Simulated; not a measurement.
# TiSe2, HSE06: a self-consistent calculation at fixed positions

Program: an electronic-structure code (development build), plane waves with its own PAW datasets. The cell is a known structure type with other elements put in, then strained and with its atoms displaced. It was generated, and needn't be a real material.

## Input

Lengths are in Å, energies in eV and positions fractional. Keys for the starting density, mixing and convergence are left out.

```yaml
crystal:
  lattice:
    - [3.013976, 1.804301, 0.015946]
    - [3.025396, -1.823999, -0.005864]
    - [1.093539, -0.078548, -11.984037]
  atoms:
    - { symbol: Ti, position: [0.002541, 0.992774, 0.00604], spin: 1.0 }
    - { symbol: Se, position: [0.762064, 0.665574, 0.8821], spin: 0.0 }
    - { symbol: Se, position: [0.295736, 0.258931, 0.121873], spin: 0.0 }
kpoints:
  mp_grid: { grid: [4, 4, 1], shift: [0, 0, 0] }
magnetization:
  spin_polarized: true
scf:
  occupations: { method: fermi_dirac, width: 0.0185 }
hamiltonian:
  pseudopotentials: { kind: paw }
  xc: hse06
basis:
  ecutwfc: 420
```

## Result

The hybrid ran on the mesh above. Its free energy and density were then corrected to a 6×6×2 mesh, by adding the change that a PBE run showed between the two meshes.

- Free energy: -13443.3342 eV per cell, -4481.1114 eV per atom (its zero depends on the PAW datasets)
- Valence electrons: 44
- k-points at the start of the run: 10
- Spin: collinear, with every site's spin moment under 0.01 μB

Electrons near each atom are the smooth valence density's integral over a sphere (radii in Å: Ti 1.40, Se 1.40). The spheres may overlap, only waves up to 11 Å⁻¹ are summed, and the values aren't ionic charges.

| Atom | Electrons |
|---|---|
| Ti 1 | 11.09 |
| Se 2 | 15.15 |
| Se 3 | 15.24 |

Long-wave Fourier components of the smooth valence density, as its integral over the cell times exp(-iG·r), in electrons:

| h k l | d, Å | Re | Im |
|---|---|---|---|
| 0 0 1 | 11.985 | 34.1 | -0.71 |
| 0 0 2 | 5.993 | 12.0 | -0.81 |
| 0 0 3 | 3.995 | -7.43 | -0.38 |
| 0 1 0 | 3.114 | 1.09 | -1.21 |
| 1 0 0 | 3.099 | 5.04 | 0.31 |
| 0 1 1 | 3.056 | -11.4 | -4.23 |
| 1 0 1 | 3.027 | -9.07 | 2.82 |
| 1 1 0 | 3.008 | -13.0 | -0.92 |
| 0 0 4 | 2.996 | -14.5 | 0.00 |
| 1 1 1 | 2.981 | -1.74 | -0.45 |
| 1 0 -1 | 2.975 | 20.0 | -2.05 |
| 0 1 -1 | 2.973 | 16.4 | 2.95 |
| 1 1 -1 | 2.858 | -12.9 | -0.90 |
| 0 1 2 | 2.830 | -13.2 | -4.54 |

This state isn't known to be the ground state.
